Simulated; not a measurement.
# Ir4B4Cu4, PBE: a self-consistent calculation at fixed positions

Program: an electronic-structure code (development build), plane waves with its own PAW datasets. The cell is disordered. It was generated, and needn't be a real material.

## Input

Lengths are in Å, energies in eV and positions fractional. Keys for the starting density, mixing and convergence are left out.

```yaml
crystal:
  lattice:
    - [5.670325, -0.65294, -0.192652]
    - [0.189546, 4.659871, 0.529332]
    - [-0.890289, 0.407011, 5.813816]
  atoms:
    - { symbol: Ir, position: [0.644135, 0.607552, 0.72365] }
    - { symbol: Ir, position: [0.220297, 0.216909, 0.036048] }
    - { symbol: Ir, position: [0.912592, 0.292848, 0.578782] }
    - { symbol: Ir, position: [0.807298, 0.299913, 0.128375] }
    - { symbol: B, position: [0.028674, 0.728487, 0.855123] }
    - { symbol: B, position: [0.66902, 0.079791, 0.81733] }
    - { symbol: B, position: [0.829442, 0.822625, 0.069447] }
    - { symbol: B, position: [0.396442, 0.657935, 0.957039] }
    - { symbol: Cu, position: [0.209442, 0.646542, 0.241925] }
    - { symbol: Cu, position: [0.930435, 0.824215, 0.444824] }
    - { symbol: Cu, position: [0.290922, 0.022301, 0.682712] }
    - { symbol: Cu, position: [0.527636, 0.005993, 0.377823] }
kpoints:
  mp_grid: { grid: [3, 4, 3], shift: [0.0, 0.0, 0.0] }
magnetization:
  spin_polarized: false
scf:
  occupations: { method: fermi_dirac }
  lower_state_search: "off"
hamiltonian:
  pseudopotentials: { kind: paw }
  xc: pbe
basis:
  ecutwfc: 420
```

## Result

- Free energy: -74859.0369 eV per cell, -6238.2531 eV per atom (its zero depends on the PAW datasets)
- Energy extrapolated to zero smearing: -74858.9067 eV per cell
- Valence electrons: 156
- k-points at the start of the run: 19
- Spin: not polarised

Electrons near each atom are the smooth valence density's integral over a sphere (radii in Å: Ir 1.40, B 1.15, Cu 1.40). The spheres may overlap, only waves up to 11 Å⁻¹ are summed, and the values aren't ionic charges.

| Atom | Electrons |
|---|---|
| Ir 1 | 16.17 |
| Ir 2 | 15.95 |
| Ir 3 | 16.12 |
| Ir 4 | 16.10 |
| B 5 | 2.70 |
| B 6 | 2.85 |
| B 7 | 2.79 |
| B 8 | 2.67 |
| Cu 9 | 18.75 |
| Cu 10 | 19.04 |
| Cu 11 | 18.93 |
| Cu 12 | 18.79 |

Long-wave Fourier components of the smooth valence density, as its integral over the cell times exp(-iG·r), in electrons:

| h k l | d, Å | Re | Im |
|---|---|---|---|
| 0 0 1 | 5.710 | -19.5 | -8.51 |
| 1 0 0 | 5.600 | 10.1 | -2.89 |
| 0 1 0 | 4.618 | 16.8 | -0.29 |
| 1 0 -1 | 4.418 | 1.48 | -5.32 |
| 0 1 1 | 3.915 | -14.9 | -15.9 |
| 1 0 1 | 3.679 | -7.02 | -20.2 |
| 1 -1 0 | 3.645 | -17.0 | -10.5 |
| 1 -1 -1 | 3.486 | -8.45 | -20.5 |
| 1 1 0 | 3.486 | -9.03 | -12.8 |
| 0 1 -1 | 3.336 | -26.3 | -20.0 |
| 1 1 1 | 2.988 | 45.0 | -11.8 |
| 1 1 -1 | 2.962 | -30.6 | 0.16 |
| 0 0 2 | 2.855 | -7.20 | -11.5 |
| 2 0 0 | 2.800 | -15.8 | 8.77 |

This state isn't known to be the ground state.
